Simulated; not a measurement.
# NBa2H, PBE: a self-consistent calculation at fixed positions

Program: an electronic-structure code (development build), plane waves with its own PAW datasets. The cell is disordered. It was generated, and needn't be a real material.

## Input

Lengths are in Å, energies in eV and positions fractional. Keys for the starting density, mixing and convergence are left out.

```yaml
crystal:
  lattice:
    - [4.330099, -0.357386, -0.048792]
    - [1.632944, 4.725376, -0.363656]
    - [-0.164639, 0.54342, 4.858787]
  atoms:
    - { symbol: "N", position: [0.167174, 0.309818, 0.336188] }
    - { symbol: Ba, position: [0.714431, 0.879561, 0.330504] }
    - { symbol: Ba, position: [0.332369, 0.502421, 0.839803] }
    - { symbol: H, position: [0.942525, 0.253838, 0.587287] }
kpoints:
  mp_grid: { grid: [4, 4, 4], shift: [0.0, 0.0, 0.5] }
magnetization:
  spin_polarized: false
scf:
  occupations: { method: fermi_dirac }
  lower_state_search: "off"
hamiltonian:
  pseudopotentials: { kind: paw }
  xc: pbe
basis:
  ecutwfc: 420
```

## Result

- Free energy: -12298.1681 eV per cell, -3074.5420 eV per atom (its zero depends on the PAW datasets)
- Energy extrapolated to zero smearing: -12298.1245 eV per cell
- Valence electrons: 26
- k-points at the start of the run: 32
- Spin: not polarised

Electrons near each atom are the smooth valence density's integral over a sphere (radii in Å: N 1.02, Ba 1.40, H 0.66). The spheres may overlap, only waves up to 11 Å⁻¹ are summed, and the values aren't ionic charges.

| Atom | Electrons |
|---|---|
| N 1 | 4.50 |
| Ba 2 | 7.40 |
| Ba 3 | 7.41 |
| H 4 | 0.54 |

Long-wave Fourier components of the smooth valence density, as its integral over the cell times exp(-iG·r), in electrons:

| h k l | d, Å | Re | Im |
|---|---|---|---|
| 0 0 1 | 4.882 | -2.73 | -3.53 |
| 0 1 0 | 4.853 | -3.35 | -0.78 |
| 1 0 0 | 4.202 | -0.94 | -2.76 |
| 1 1 0 | 3.660 | -5.29 | 5.37 |
| 0 1 1 | 3.506 | -3.27 | -4.12 |
| 0 1 -1 | 3.381 | -2.73 | 6.03 |
| 1 0 -1 | 3.285 | -5.36 | -0.12 |
| 1 0 1 | 3.092 | 0.94 | -3.97 |
| 1 1 -1 | 2.966 | 4.74 | -5.67 |
| 1 1 1 | 2.893 | 2.80 | 7.99 |
| 1 -1 0 | 2.845 | 4.91 | 8.53 |
| 1 -1 -1 | 2.528 | -2.28 | 0.39 |
| 0 0 2 | 2.441 | -3.18 | 5.71 |
| 0 2 0 | 2.427 | -0.16 | 3.80 |

This state isn't known to be the ground state.
